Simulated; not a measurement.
# NaRhRb2F6, PBE +U: a self-consistent calculation at fixed positions

Program: an electronic-structure code (development build), plane waves with its own PAW datasets. The cell is strained, with displaced atoms. It was generated, and needn't be a real material.

## Input

Lengths are in Å, energies in eV and positions fractional. Keys for the starting density, mixing and convergence are left out.

```yaml
crystal:
  lattice:
    - [0.006806, 4.180404, 4.150037]
    - [4.195647, -0.004851, 4.161693]
    - [4.190337, 4.18675, 0.000459]
  atoms:
    - { symbol: Na, position: [0.502361, 0.51821, 0.473922] }
    - { symbol: Rh, position: [0.005512, 0.989831, 0.023209] }
    - { symbol: Rb, position: [0.233609, 0.27214, 0.268163] }
    - { symbol: Rb, position: [0.743561, 0.751226, 0.753782] }
    - { symbol: F, position: [0.772809, 0.241584, 0.237976] }
    - { symbol: F, position: [0.234464, 0.753271, 0.228057] }
    - { symbol: F, position: [0.217848, 0.788636, 0.751593] }
    - { symbol: F, position: [0.751524, 0.239083, 0.769217] }
    - { symbol: F, position: [0.242939, 0.243225, 0.761633] }
    - { symbol: F, position: [0.770223, 0.766928, 0.22152] }
kpoints:
  mp_grid: { grid: [4, 4, 4], shift: [0.0, 0.0, 0.5] }
magnetization:
  spin_polarized: true
scf:
  occupations: { method: fermi_dirac }
hamiltonian:
  pseudopotentials: { kind: paw }
  xc: pbe
  hubbard:
    projectors: all-electron-ortho-atomic
    sites: [{ species: Rh, l: d, u: 2.47, j: 0.61 }]
    double_counting: amf
total_charge: 2
basis:
  ecutwfc: 420
```

## Result

- Free energy: -19290.9329 eV per cell, -1929.0933 eV per atom (its zero depends on the PAW datasets)
- Energy extrapolated to zero smearing: -19290.8940 eV per cell
- Valence electrons: 84
- k-points at the start of the run: 32
- Spin: collinear
- Total spin moment of the cell: about 2.0 μB

Electrons near each atom are the smooth valence density's integral over a sphere (radii in Å: Na 1.40, Rh 1.40, Rb 1.40, F 0.96). The spheres may overlap, only waves up to 11 Å⁻¹ are summed, and the values aren't ionic charges. The spin moments are the program's own, from other spheres that don't overlap.

| Atom | Electrons | Spin moment, μB |
|---|---|---|
| Na 1 | 8.50 | 0.00 |
| Rh 2 | 16.41 | 0.81 |
| Rb 3 | 7.44 | 0.01 |
| Rb 4 | 7.43 | 0.01 |
| F 5 | 6.62 | 0.13 |
| F 6 | 6.68 | 0.16 |
| F 7 | 6.60 | 0.13 |
| F 8 | 6.56 | 0.14 |
| F 9 | 6.59 | 0.13 |
| F 10 | 6.64 | 0.12 |

Eigenvalues of the Hubbard occupation matrices (spin up; spin down):

- Rh 2 4d: 0.44 0.45 0.99 0.99 0.99; 0.44 0.46 0.49 0.51 0.95

Long-wave Fourier components of the smooth valence density, as its integral over the cell times exp(-iG·r), in electrons:

| h k l | d, Å | Re | Im |
|---|---|---|---|
| 0 1 0 | 4.832 | 8.33 | 1.50 |
| 1 1 1 | 4.824 | 9.09 | -1.70 |
| 0 0 1 | 4.823 | 8.93 | -2.92 |
| 1 0 0 | 4.814 | 10.1 | -0.23 |
| 0 1 1 | 4.190 | 21.0 | 2.39 |
| 1 0 1 | 4.186 | 20.6 | -0.94 |
| 1 1 0 | 4.156 | 20.7 | 0.36 |
| 1 1 2 | 2.962 | 14.1 | -3.01 |
| 1 -1 0 | 2.961 | 14.7 | -0.75 |
| 1 2 1 | 2.955 | 14.2 | 0.76 |
| 0 1 -1 | 2.953 | 14.0 | -0.36 |
| 1 0 -1 | 2.946 | 14.3 | 2.49 |
| 2 1 1 | 2.945 | 14.2 | -2.04 |
| 0 2 1 | 2.527 | 0.38 | 0.52 |

This state isn't known to be the ground state.
